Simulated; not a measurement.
# NaCl4, PBE0: a self-consistent calculation at fixed positions

Program: an electronic-structure code (development build), plane waves with its own PAW datasets. The system is an isolated atom, molecule or cluster in a periodic box.

## Input

Lengths are in Å, energies in eV and positions fractional. Keys for the starting density, mixing and convergence are left out.

```yaml
crystal:
  lattice:
    - [14.559448, 0.0, 0.0]
    - [0.0, 11.175291, 0.0]
    - [0.0, 0.0, 14.41944]
  atoms:
    - { symbol: Na, position: [0.499024505, 0.503001843, 0.502301077] }
    - { symbol: Cl, position: [0.455033541, 0.579246042, 0.67390913] }
    - { symbol: Cl, position: [0.677044919, 0.479650203, 0.553912168] }
    - { symbol: Cl, position: [0.540951064, 0.420753958, 0.32609087] }
    - { symbol: Cl, position: [0.322955081, 0.521444057, 0.450731849] }
kpoints:
  mp_grid: { grid: [1, 1, 1], shift: [0, 0, 0] }
magnetization:
  spin_polarized: false
scf:
  occupations: { method: fermi_dirac }
hamiltonian:
  pseudopotentials: { kind: paw }
  xc: pbe0
basis:
  ecutwfc: 420
```

## Result

- Free energy: -5804.9457 eV per cell, -1160.9891 eV per atom (its zero depends on the PAW datasets)
- Valence electrons: 37
- k-points at the start of the run: 1
- Spin: not polarised

Electrons near each atom are the smooth valence density's integral over a sphere (radii in Å: Na 1.40, Cl 1.28). The spheres may overlap, only waves up to 11 Å⁻¹ are summed, and the values aren't ionic charges.

| Atom | Electrons |
|---|---|
| Na 1 | 8.24 |
| Cl 2 | 5.92 |
| Cl 3 | 5.92 |
| Cl 4 | 5.91 |
| Cl 5 | 5.92 |

Long-wave Fourier components of the smooth valence density, as its integral over the cell times exp(-iG·r), in electrons:

| h k l | d, Å | Re | Im |
|---|---|---|---|
| 1 0 0 | 14.559 | -27.8 | -0.22 |
| 0 0 1 | 14.419 | -27.8 | 0.32 |
| 0 1 0 | 11.175 | -33.5 | 0.20 |
| 1 0 1 | 10.245 | 19.2 | 0.01 |
| 1 0 -1 | 10.245 | 20.5 | 0.34 |
| 1 1 0 | 8.865 | 28.2 | 0.03 |
| 1 -1 0 | 8.865 | 21.9 | 0.34 |
| 0 1 1 | 8.833 | 20.8 | -0.51 |
| 0 1 -1 | 8.833 | 30.7 | 0.10 |
| 1 1 1 | 7.552 | -14.6 | 0.25 |
| 1 1 -1 | 7.552 | -26.3 | -0.23 |
| 1 -1 1 | 7.552 | -20.2 | -0.23 |
| 1 -1 -1 | 7.552 | -12.3 | -0.41 |
| 2 0 0 | 7.280 | 11.3 | 0.38 |

This state isn't known to be the ground state.
